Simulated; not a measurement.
# Be2C, PBE: a self-consistent calculation at fixed positions

Program: an electronic-structure code (development build), plane waves with its own PAW datasets. The cell is a slab in vacuum. It was generated, and needn't be a real material.

## Input

Lengths are in Å, energies in eV and positions fractional. Keys for the starting density, mixing and convergence are left out.

```yaml
crystal:
  lattice:
    - [3.087657, 0.0, 0.0]
    - [1.538502, 2.669118, 0.0]
    - [0.0, 0.0, 18.3022043]
  atoms:
    - { symbol: Be, position: [0.496114, 0.488357, 0.53557507] }
    - { symbol: Be, position: [0.834904, 0.835323, 0.46442493] }
    - { symbol: C, position: [0.167552, 0.176984, 0.50233427] }
kpoints:
  mp_grid: { grid: [7, 7, 1], shift: [0.0, 0.5, 0.0] }
magnetization:
  spin_polarized: false
scf:
  occupations: { method: fermi_dirac }
  lower_state_search: "off"
hamiltonian:
  pseudopotentials: { kind: paw }
  xc: pbe
efield:
  axis: 3
  dipole_correction: true
basis:
  ecutwfc: 420
```

## Result

- Free energy: -435.1865 eV per cell, -145.0622 eV per atom (its zero depends on the PAW datasets)
- Energy extrapolated to zero smearing: -435.1798 eV per cell
- Valence electrons: 8
- k-points at the start of the run: 25
- Spin: not polarised

Electrons near each atom are the smooth valence density's integral over a sphere (radii in Å: Be 1.31, C 1.06). The spheres may overlap, only waves up to 11 Å⁻¹ are summed, and the values aren't ionic charges.

| Atom | Electrons |
|---|---|
| Be 1 | 2.42 |
| Be 2 | 2.30 |
| C 3 | 3.91 |

Long-wave Fourier components of the smooth valence density, as its integral over the cell times exp(-iG·r), in electrons:

| h k l | d, Å | Re | Im |
|---|---|---|---|
| 0 0 1 | 18.302 | -7.74 | 0.06 |
| 0 0 2 | 9.151 | 7.02 | -0.12 |
| 0 0 3 | 6.101 | -6.03 | 0.17 |
| 0 0 4 | 4.576 | 4.94 | -0.20 |
| 0 0 5 | 3.660 | -3.90 | 0.22 |
| 0 0 6 | 3.050 | 3.00 | -0.23 |
| 1 0 0 | 2.675 | 0.92 | -1.64 |
| 1 1 0 | 2.671 | -1.06 | -1.49 |
| 0 1 0 | 2.669 | 0.79 | -1.72 |
| 1 0 1 | 2.647 | -0.85 | 1.58 |
| 1 0 -1 | 2.647 | -0.96 | 1.65 |
| 1 1 1 | 2.643 | 1.09 | 1.50 |
| 1 1 -1 | 2.643 | 1.00 | 1.43 |
| 0 1 1 | 2.641 | -0.72 | 1.65 |

This state isn't known to be the ground state.
